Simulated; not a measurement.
# LiSi2In2, PBE: a self-consistent calculation at fixed positions

Program: an electronic-structure code (development build), plane waves with its own PAW datasets. The cell is a known structure type with other elements put in, at an estimated volume. It was generated, and needn't be a real material.

## Input

Lengths are in Å, energies in eV and positions fractional. Keys for the starting density, mixing and convergence are left out.

```yaml
crystal:
  lattice:
    - [2.115021, 3.663322, 0.0]
    - [-2.115021, 3.663322, 0.0]
    - [0.0, 0.0, 7.344147]
  atoms:
    - { symbol: Li, position: [0.0, 0.0, 0.0] }
    - { symbol: Si, position: [0.33333, 0.33334, 0.2617] }
    - { symbol: Si, position: [0.66667, 0.66666, 0.7383] }
    - { symbol: In, position: [0.33333, 0.33334, 0.6298] }
    - { symbol: In, position: [0.66667, 0.66666, 0.3702] }
kpoints:
  mp_grid: { grid: [5, 5, 3], shift: [0.0, 0.0, 0.5] }
magnetization:
  spin_polarized: false
scf:
  occupations: { method: fermi_dirac, width: 0.1425 }
  lower_state_search: "off"
hamiltonian:
  pseudopotentials: { kind: paw }
  xc: pbe
basis:
  ecutwfc: 420
```

## Result

- Free energy: -12670.5924 eV per cell, -2534.1185 eV per atom (its zero depends on the PAW datasets)
- Energy extrapolated to zero smearing: -12670.5395 eV per cell
- Valence electrons: 37
- k-points at the start of the run: 12
- Spin: not polarised

Electrons near each atom are the smooth valence density's integral over a sphere (radii in Å: Li 1.40, Si 1.40, In 1.40). The spheres may overlap, only waves up to 11 Å⁻¹ are summed, and the values aren't ionic charges.

| Atom | Electrons |
|---|---|
| Li 1 | 2.34 |
| Si 2 | 3.32 |
| Si 3 | 3.32 |
| In 4 | 11.67 |
| In 5 | 11.67 |

Long-wave Fourier components of the smooth valence density, as its integral over the cell times exp(-iG·r), in electrons:

| h k l | d, Å | Re | Im |
|---|---|---|---|
| 0 0 1 | 7.344 | -13.8 | 0.00 |
| 0 0 2 | 3.672 | -2.51 | 0.00 |
| 0 1 0 | 3.663 | -8.60 | 0.00 |
| 1 0 0 | 3.663 | -8.60 | 0.00 |
| 1 1 0 | 3.663 | -8.60 | 0.00 |
| 0 1 1 | 3.278 | 15.4 | 0.00 |
| 0 1 -1 | 3.278 | -0.33 | 0.00 |
| 1 0 1 | 3.278 | 15.4 | 0.00 |
| 1 0 -1 | 3.278 | -0.33 | 0.00 |
| 1 1 1 | 3.278 | -0.33 | 0.00 |
| 1 1 -1 | 3.278 | 15.4 | 0.00 |
| 0 1 2 | 2.593 | -8.47 | 0.00 |
| 0 1 -2 | 2.593 | 13.8 | 0.00 |
| 1 0 2 | 2.593 | -8.47 | 0.00 |

This state isn't known to be the ground state.
